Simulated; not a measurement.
# Ba3Cd2As4, PBE: a self-consistent calculation at fixed positions

Program: an electronic-structure code (development build), plane waves with its own PAW datasets. The cell matches entry 1562726 of the Crystallography Open Database, at 1.025 times its volume per atom.

## Input

Lengths are in Å, energies in eV and positions fractional. Keys for the starting density, mixing and convergence are left out.

```yaml
crystal:
  lattice:
    - [0.0, 4.645938, 0.0]
    - [8.615596, -2.322969, 0.0]
    - [2.796003, 0.0, -6.813283]
  atoms:
    - { symbol: Ba, position: [0.14204, 0.28408, 0.42266] }
    - { symbol: Ba, position: [0.85796, 0.71592, 0.57734] }
    - { symbol: Ba, position: [0.0, 0.0, 0.0] }
    - { symbol: Cd, position: [0.33048, 0.66096, 0.97133] }
    - { symbol: Cd, position: [0.66952, 0.33904, 0.02867] }
    - { symbol: As, position: [0.20742, 0.41484, 0.80824] }
    - { symbol: As, position: [0.79258, 0.58516, 0.19176] }
    - { symbol: As, position: [0.49436, 0.98872, 0.67463] }
    - { symbol: As, position: [0.50564, 0.01128, 0.32537] }
kpoints:
  mp_grid: { grid: [4, 3, 3], shift: [0.5, 0.0, 0.5] }
magnetization:
  spin_polarized: false
scf:
  occupations: { method: fermi_dirac }
  lower_state_search: "off"
hamiltonian:
  pseudopotentials: { kind: paw }
  xc: pbe
basis:
  ecutwfc: 420
```

## Result

- Free energy: -53789.9479 eV per cell, -5976.6609 eV per atom (its zero depends on the PAW datasets)
- Energy extrapolated to zero smearing: -53789.9249 eV per cell
- Valence electrons: 130
- k-points at the start of the run: 18
- Spin: not polarised

Electrons near each atom are the smooth valence density's integral over a sphere (radii in Å: Ba 1.40, Cd 1.40, As 1.40). The spheres may overlap, only waves up to 11 Å⁻¹ are summed, and the values aren't ionic charges.

| Atom | Electrons |
|---|---|
| Ba 1 | 7.35 |
| Ba 2 | 7.35 |
| Ba 3 | 7.38 |
| Cd 4 | 18.74 |
| Cd 5 | 18.74 |
| As 6 | 14.04 |
| As 7 | 14.04 |
| As 8 | 14.03 |
| As 9 | 14.03 |

Long-wave Fourier components of the smooth valence density, as its integral over the cell times exp(-iG·r), in electrons:

| h k l | d, Å | Re | Im |
|---|---|---|---|
| 0 1 0 | 7.971 | -11.3 | 0.00 |
| 0 0 1 | 6.813 | 27.3 | 0.00 |
| 0 1 1 | 6.551 | -30.5 | 0.00 |
| 1 0 0 | 4.460 | -20.8 | 0.00 |
| 1 -1 0 | 4.460 | -20.8 | 0.00 |
| 0 1 -1 | 4.417 | -28.0 | 0.00 |
| 0 2 1 | 4.205 | -21.9 | 0.00 |
| 0 2 0 | 3.985 | 16.7 | 0.00 |
| 1 0 1 | 3.928 | 20.7 | 0.00 |
| 1 -1 -1 | 3.928 | 20.7 | 0.00 |
| 0 1 2 | 3.677 | -2.76 | 0.00 |
| 1 0 -1 | 3.562 | -24.7 | 0.00 |
| 1 -1 1 | 3.562 | -24.7 | 0.00 |
| 1 1 0 | 3.498 | -11.8 | 0.00 |

This state isn't known to be the ground state.
